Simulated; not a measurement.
# Au4Cu2, r2SCAN +U: a self-consistent calculation at fixed positions

Program: an electronic-structure code (development build), plane waves with its own PAW datasets. The cell is a known structure type with other elements put in, at an estimated volume. It was generated, and needn't be a real material.

## Input

Lengths are in Å, energies in eV and positions fractional. Keys for the starting density, mixing and convergence are left out.

```yaml
crystal:
  lattice:
    - [2.17136324, 3.7609073, 0.0]
    - [-2.17136324, 3.7609073, 0.0]
    - [0.0, 0.0, 5.31112963]
  atoms:
    - { symbol: Au, position: [0.0, 0.0, 0.0] }
    - { symbol: Au, position: [0.0, 0.0, 0.5] }
    - { symbol: Cu, position: [0.3333, 0.3334, 0.25] }
    - { symbol: Cu, position: [0.6666, 0.6667, 0.75] }
    - { symbol: Au, position: [0.3333, 0.3334, 0.75] }
    - { symbol: Au, position: [0.6666, 0.6667, 0.25] }
kpoints:
  mp_grid: { grid: [5, 5, 4], shift: [0.0, 0.0, 0.5] }
magnetization:
  spin_polarized: false
scf:
  occupations: { method: methfessel_paxton, width: 0.0368 }
  lower_state_search: "off"
hamiltonian:
  pseudopotentials: { kind: paw }
  xc: r2scan
  hubbard:
    projectors: all-electron-ortho-atomic
    sites: [{ species: Cu, l: d, u_eff: 6.59 }]
basis:
  ecutwfc: 500
```

## Result

- Free energy: -65915.2423 eV per cell, -10985.8737 eV per atom (its zero depends on the PAW datasets)
- Energy extrapolated to zero smearing: -65915.2422 eV per cell
- Valence electrons: 114
- k-points at the start of the run: 18
- Spin: not polarised

Electrons near each atom are the smooth valence density's integral over a sphere (radii in Å: Au 1.40, Cu 1.40). The spheres may overlap, only waves up to 11 Å⁻¹ are summed, and the values aren't ionic charges.

| Atom | Electrons |
|---|---|
| Au 1 | 17.99 |
| Au 2 | 17.99 |
| Cu 3 | 18.80 |
| Cu 4 | 18.80 |
| Au 5 | 18.12 |
| Au 6 | 18.12 |

Eigenvalues of the Hubbard occupation matrices (for one spin):

- Cu 3 3d: 0.98 0.99 0.99 0.99 0.99
- Cu 4 3d: 0.98 0.99 0.99 0.99 0.99

Long-wave Fourier components of the smooth valence density, as its integral over the cell times exp(-iG·r), in electrons:

| h k l | d, Å | Re | Im |
|---|---|---|---|
| 0 1 0 | 3.761 | -2.14 | 0.01 |
| 1 0 0 | 3.761 | -2.14 | -0.01 |
| 1 1 0 | 3.761 | -2.13 | 0.00 |
| 0 1 1 | 3.069 | -4.89 | 0.00 |
| 0 1 -1 | 3.069 | 4.89 | 0.00 |
| 1 0 1 | 3.069 | -4.89 | 0.00 |
| 1 0 -1 | 3.069 | 4.89 | 0.00 |
| 1 1 1 | 3.069 | 4.89 | 0.00 |
| 1 1 -1 | 3.069 | -4.89 | 0.00 |
| 0 0 2 | 2.656 | -27.6 | 0.00 |
| 1 -1 0 | 2.171 | 56.6 | 0.03 |
| 1 2 0 | 2.171 | 56.6 | -0.01 |
| 2 1 0 | 2.171 | 56.6 | 0.01 |
| 0 1 2 | 2.169 | 36.3 | -0.01 |

This state isn't known to be the ground state.
